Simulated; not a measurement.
# H4Ti2Fe2, PBE: a self-consistent calculation at fixed positions

Program: an electronic-structure code (development build), plane waves with its own PAW datasets. The cell matches entry 1525207 of the Crystallography Open Database, at 1.025 times its volume per atom.

## Input

Lengths are in Å, energies in eV and positions fractional. Keys for the starting density, mixing and convergence are left out.

```yaml
crystal:
  lattice:
    - [4.746709, 0.0, 0.0]
    - [-0.58123, 4.699816, 0.0]
    - [0.0, 0.0, 2.858309]
  atoms:
    - { symbol: H, position: [0.0, 0.0, 0.0] }
    - { symbol: Ti, position: [0.274, 0.231, 0.5] }
    - { symbol: Ti, position: [0.726, 0.769, 0.5] }
    - { symbol: H, position: [0.5, 0.0, 0.0] }
    - { symbol: H, position: [0.0, 0.5, 0.5] }
    - { symbol: H, position: [0.5, 0.5, 0.0] }
    - { symbol: Fe, position: [0.2, 0.736, 0.0] }
    - { symbol: Fe, position: [0.8, 0.264, 0.0] }
kpoints:
  mp_grid: { grid: [4, 4, 6], shift: [0.0, 0.5, 0.0] }
magnetization:
  spin_polarized: false
scf:
  occupations: { method: fermi_dirac }
  lower_state_search: "off"
hamiltonian:
  pseudopotentials: { kind: paw }
  xc: pbe
basis:
  ecutwfc: 420
```

## Result

- Free energy: -14025.7164 eV per cell, -1753.2146 eV per atom (its zero depends on the PAW datasets)
- Energy extrapolated to zero smearing: -14025.6165 eV per cell
- Valence electrons: 60
- k-points at the start of the run: 32
- Spin: not polarised

Electrons near each atom are the smooth valence density's integral over a sphere (radii in Å: H 0.66, Ti 1.40, Fe 1.40). The spheres may overlap, only waves up to 11 Å⁻¹ are summed, and the values aren't ionic charges.

| Atom | Electrons |
|---|---|
| H 1 | 0.76 |
| Ti 2 | 11.08 |
| Ti 3 | 11.08 |
| H 4 | 0.70 |
| H 5 | 0.69 |
| H 6 | 0.68 |
| Fe 7 | 16.07 |
| Fe 8 | 16.07 |

Long-wave Fourier components of the smooth valence density, as its integral over the cell times exp(-iG·r), in electrons:

| h k l | d, Å | Re | Im |
|---|---|---|---|
| 1 0 0 | 4.711 | 5.70 | 0.00 |
| 0 1 0 | 4.700 | -0.14 | 0.00 |
| 1 -1 0 | 3.552 | -8.53 | 0.00 |
| 1 1 0 | 3.140 | 6.59 | 0.00 |
| 0 0 1 | 2.858 | 9.54 | 0.00 |
| 1 0 1 | 2.444 | 6.93 | 0.00 |
| 1 0 -1 | 2.444 | 6.93 | 0.00 |
| 0 1 1 | 2.442 | -2.13 | 0.00 |
| 0 1 -1 | 2.442 | -2.13 | 0.00 |
| 2 0 0 | 2.355 | -24.8 | 0.00 |
| 0 2 0 | 2.350 | -28.3 | 0.00 |
| 1 -1 1 | 2.227 | -27.6 | 0.00 |
| 1 -1 -1 | 2.227 | -27.6 | 0.00 |
| 2 -1 0 | 2.218 | -13.9 | 0.00 |

This state isn't known to be the ground state.
